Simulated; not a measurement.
# P2K4Be, a composed functional: a self-consistent calculation at fixed positions

Program: an electronic-structure code (development build), plane waves with its own PAW datasets. The cell is strained, with displaced atoms. It was generated, and needn't be a real material.

## Input

Lengths are in Å, energies in eV and positions fractional. Keys for the starting density, mixing and convergence are left out.

```yaml
crystal:
  lattice:
    - [5.642214, 0.034283, 0.057015]
    - [-2.791417, 4.884933, -0.084263]
    - [0.065682, -3.364563, 8.460949]
  atoms:
    - { symbol: P, position: [0.077059, 0.135152, 0.23897] }
    - { symbol: P, position: [0.932437, 0.857905, 0.766962] }
    - { symbol: K, position: [0.377622, 0.737625, 0.135516] }
    - { symbol: K, position: [0.648493, 0.268212, 0.885501] }
    - { symbol: K, position: [0.226029, 0.411322, 0.631182] }
    - { symbol: K, position: [0.807918, 0.594546, 0.383664] }
    - { symbol: Be, position: [0.962004, 0.995484, 0.013373] }
kpoints:
  mp_grid: { grid: [4, 4, 2], shift: [0.0, 0.0, 0.5] }
magnetization:
  spin_polarized: false
scf:
  occupations: { method: gaussian, width: 0.1346 }
  lower_state_search: "off"
hamiltonian:
  pseudopotentials: { kind: paw }
  xc: { exchange: r2scan, correlation: pbe }
basis:
  ecutwfc: 500
```

## Result

- Free energy: -7785.7262 eV per cell, -1112.2466 eV per atom (its zero depends on the PAW datasets)
- Energy extrapolated to zero smearing: -7785.7262 eV per cell
- Valence electrons: 48
- k-points at the start of the run: 16
- Spin: not polarised

Electrons near each atom are the smooth valence density's integral over a sphere (radii in Å: P 1.39, K 1.40, Be 1.31). The spheres may overlap, only waves up to 11 Å⁻¹ are summed, and the values aren't ionic charges.

| Atom | Electrons |
|---|---|
| P 1 | 4.52 |
| P 2 | 4.42 |
| K 3 | 7.84 |
| K 4 | 7.84 |
| K 5 | 7.83 |
| K 6 | 7.83 |
| Be 7 | 2.13 |

Long-wave Fourier components of the smooth valence density, as its integral over the cell times exp(-iG·r), in electrons:

| h k l | d, Å | Re | Im |
|---|---|---|---|
| 0 0 1 | 8.421 | 2.43 | -0.33 |
| 0 1 -1 | 4.832 | -0.22 | -0.03 |
| 1 0 0 | 4.831 | 2.42 | 0.47 |
| 1 -1 0 | 4.750 | 2.89 | 0.14 |
| 1 -1 1 | 4.583 | -6.81 | 1.40 |
| 1 0 -1 | 4.571 | -5.85 | 0.97 |
| 0 1 0 | 4.534 | -6.77 | 0.34 |
| 0 0 2 | 4.210 | -5.45 | 0.03 |
| 0 1 -2 | 3.916 | -7.77 | -0.90 |
| 1 0 1 | 3.891 | -7.31 | 1.02 |
| 1 -1 -1 | 3.800 | -7.73 | 0.02 |
| 1 -1 2 | 3.556 | 15.7 | -3.28 |
| 1 0 -2 | 3.512 | 16.4 | 0.52 |
| 0 1 1 | 3.478 | 15.6 | -1.41 |

This state isn't known to be the ground state.
